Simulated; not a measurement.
# Na2Sn6P6, revPBE: a self-consistent calculation at fixed positions

Program: an electronic-structure code (development build), plane waves with its own PAW datasets. The cell is a known structure type with other elements put in, at an estimated volume. It was generated, and needn't be a real material.

## Input

Lengths are in Å, energies in eV and positions fractional. Keys for the starting density, mixing and convergence are left out.

```yaml
crystal:
  lattice:
    - [3.827255, 0.0, 0.0]
    - [0.0, 8.869491, 0.0]
    - [0.0, 0.0, 10.90065]
  atoms:
    - { symbol: Na, position: [0.0, 0.37, 0.0012] }
    - { symbol: Na, position: [0.0, 0.63, 0.5012] }
    - { symbol: Sn, position: [0.5, 0.18517, 0.41319] }
    - { symbol: Sn, position: [0.5, 0.81483, 0.91319] }
    - { symbol: Sn, position: [0.0, 0.70575, 0.22415] }
    - { symbol: Sn, position: [0.0, 0.29425, 0.72415] }
    - { symbol: Sn, position: [0.0, 0.00306, 0.14629] }
    - { symbol: Sn, position: [0.0, 0.99694, 0.64629] }
    - { symbol: P, position: [0.0, 0.2346, 0.277] }
    - { symbol: P, position: [0.0, 0.7654, 0.777] }
    - { symbol: P, position: [0.5, 0.0677, 0.0064] }
    - { symbol: P, position: [0.5, 0.9323, 0.5064] }
    - { symbol: P, position: [0.5, 0.6288, 0.0782] }
    - { symbol: P, position: [0.5, 0.3712, 0.5782] }
kpoints:
  mp_grid: { grid: [5, 2, 2], shift: [0.0, 0.0, 0.5] }
magnetization:
  spin_polarized: false
scf:
  occupations: { method: fermi_dirac }
  lower_state_search: "off"
hamiltonian:
  pseudopotentials: { kind: paw }
  xc: revpbe
basis:
  ecutwfc: 420
```

## Result

- Free energy: -43708.2473 eV per cell, -3122.0177 eV per atom (its zero depends on the PAW datasets)
- Energy extrapolated to zero smearing: -43708.2471 eV per cell
- Valence electrons: 132
- k-points at the start of the run: 6
- Spin: not polarised

Electrons near each atom are the smooth valence density's integral over a sphere (radii in Å: Na 1.40, Sn 1.40, P 1.39). The spheres may overlap, only waves up to 11 Å⁻¹ are summed, and the values aren't ionic charges.

| Atom | Electrons |
|---|---|
| Na 1 | 8.19 |
| Na 2 | 8.19 |
| Sn 3 | 12.50 |
| Sn 4 | 12.50 |
| Sn 5 | 12.30 |
| Sn 6 | 12.30 |
| Sn 7 | 12.44 |
| Sn 8 | 12.44 |
| P 9 | 4.62 |
| P 10 | 4.62 |
| P 11 | 4.60 |
| P 12 | 4.60 |
| P 13 | 4.58 |
| P 14 | 4.58 |

Long-wave Fourier components of the smooth valence density, as its integral over the cell times exp(-iG·r), in electrons:

| h k l | d, Å | Re | Im |
|---|---|---|---|
| 0 1 0 | 8.870 | 20.1 | 0.00 |
| 0 1 1 | 6.880 | 5.89 | 14.1 |
| 0 1 -1 | 6.880 | -5.89 | 14.1 |
| 0 0 2 | 5.450 | 2.98 | -13.7 |
| 0 1 2 | 4.644 | -3.65 | -7.62 |
| 0 1 -2 | 4.644 | -3.65 | 7.62 |
| 0 2 0 | 4.435 | -14.6 | 0.00 |
| 0 2 1 | 4.108 | -22.7 | 15.7 |
| 0 2 -1 | 4.108 | 22.7 | 15.7 |
| 1 0 0 | 3.827 | 28.7 | 0.00 |
| 1 1 0 | 3.514 | -4.13 | 0.00 |
| 1 -1 0 | 3.514 | -4.13 | 0.00 |
| 0 2 2 | 3.440 | 10.6 | -25.3 |
| 0 2 -2 | 3.440 | 10.6 | 25.3 |

This state isn't known to be the ground state.
